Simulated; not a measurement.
# N4P2Li2, PBE: a self-consistent calculation at fixed positions

Program: an electronic-structure code (development build), plane waves with its own PAW datasets. The cell is strained, with displaced atoms. It was generated, and needn't be a real material.

## Input

Lengths are in Å, energies in eV and positions fractional. Keys for the starting density, mixing and convergence are left out.

```yaml
crystal:
  lattice:
    - [0.053097, 4.438353, 0.047979]
    - [4.522968, 0.053097, -0.022753]
    - [2.305733, 2.208401, -3.623663]
  atoms:
    - { symbol: "N", position: [0.373852, 0.299151, 0.763863] }
    - { symbol: "N", position: [0.702487, 0.130882, 0.231475] }
    - { symbol: "N", position: [0.873231, 0.940556, 0.780023] }
    - { symbol: "N", position: [0.044733, 0.633862, 0.247789] }
    - { symbol: P, position: [0.02373, 0.994127, 0.978937] }
    - { symbol: P, position: [0.763752, 0.258295, 0.506239] }
    - { symbol: Li, position: [0.507813, 0.498402, 0.99449] }
    - { symbol: Li, position: [0.251461, 0.756231, 0.488194] }
kpoints:
  mp_grid: { grid: [5, 5, 5], shift: [0.0, 0.5, 0.5] }
magnetization:
  spin_polarized: false
scf:
  occupations: { method: fermi_dirac }
  lower_state_search: "off"
hamiltonian:
  pseudopotentials: { kind: paw }
  xc: pbe
basis:
  ecutwfc: 420
```

## Result

- Free energy: -3461.8030 eV per cell, -432.7254 eV per atom (its zero depends on the PAW datasets)
- Energy extrapolated to zero smearing: -3461.8030 eV per cell
- Valence electrons: 36
- k-points at the start of the run: 63
- Spin: not polarised

Electrons near each atom are the smooth valence density's integral over a sphere (radii in Å: N 1.02, P 1.39, Li 1.40). The spheres may overlap, only waves up to 11 Å⁻¹ are summed, and the values aren't ionic charges.

| Atom | Electrons |
|---|---|
| N 1 | 5.34 |
| N 2 | 5.13 |
| N 3 | 5.51 |
| N 4 | 5.50 |
| P 5 | 8.39 |
| P 6 | 7.17 |
| Li 7 | 3.56 |
| Li 8 | 3.41 |

Long-wave Fourier components of the smooth valence density, as the integral over the cell of the density times exp(-iG·r), in electrons:

| h k l | d, Å | Re | Im |
|---|---|---|---|
| 0 1 1 | 3.858 | 3.89 | 2.61 |
| 1 0 0 | 3.824 | 3.10 | 2.76 |
| 0 1 0 | 3.822 | 2.82 | -2.51 |
| 1 0 1 | 3.752 | 2.76 | -2.16 |
| 0 0 1 | 3.635 | 1.63 | 0.20 |
| 1 1 1 | 3.205 | 0.28 | 1.13 |
| 1 -1 0 | 3.130 | 0.19 | -0.95 |
| 1 1 0 | 2.414 | 5.01 | 9.94 |
| 1 -1 -1 | 2.398 | 5.56 | -10.4 |
| 1 1 2 | 2.395 | 4.33 | -9.81 |
| 1 -1 1 | 2.346 | 5.01 | 10.0 |
| 0 2 1 | 2.261 | -3.67 | 0.56 |
| 2 0 1 | 2.218 | -3.60 | 0.08 |
| 1 0 -1 | 2.146 | -2.42 | 3.17 |

This state isn't known to be the ground state.
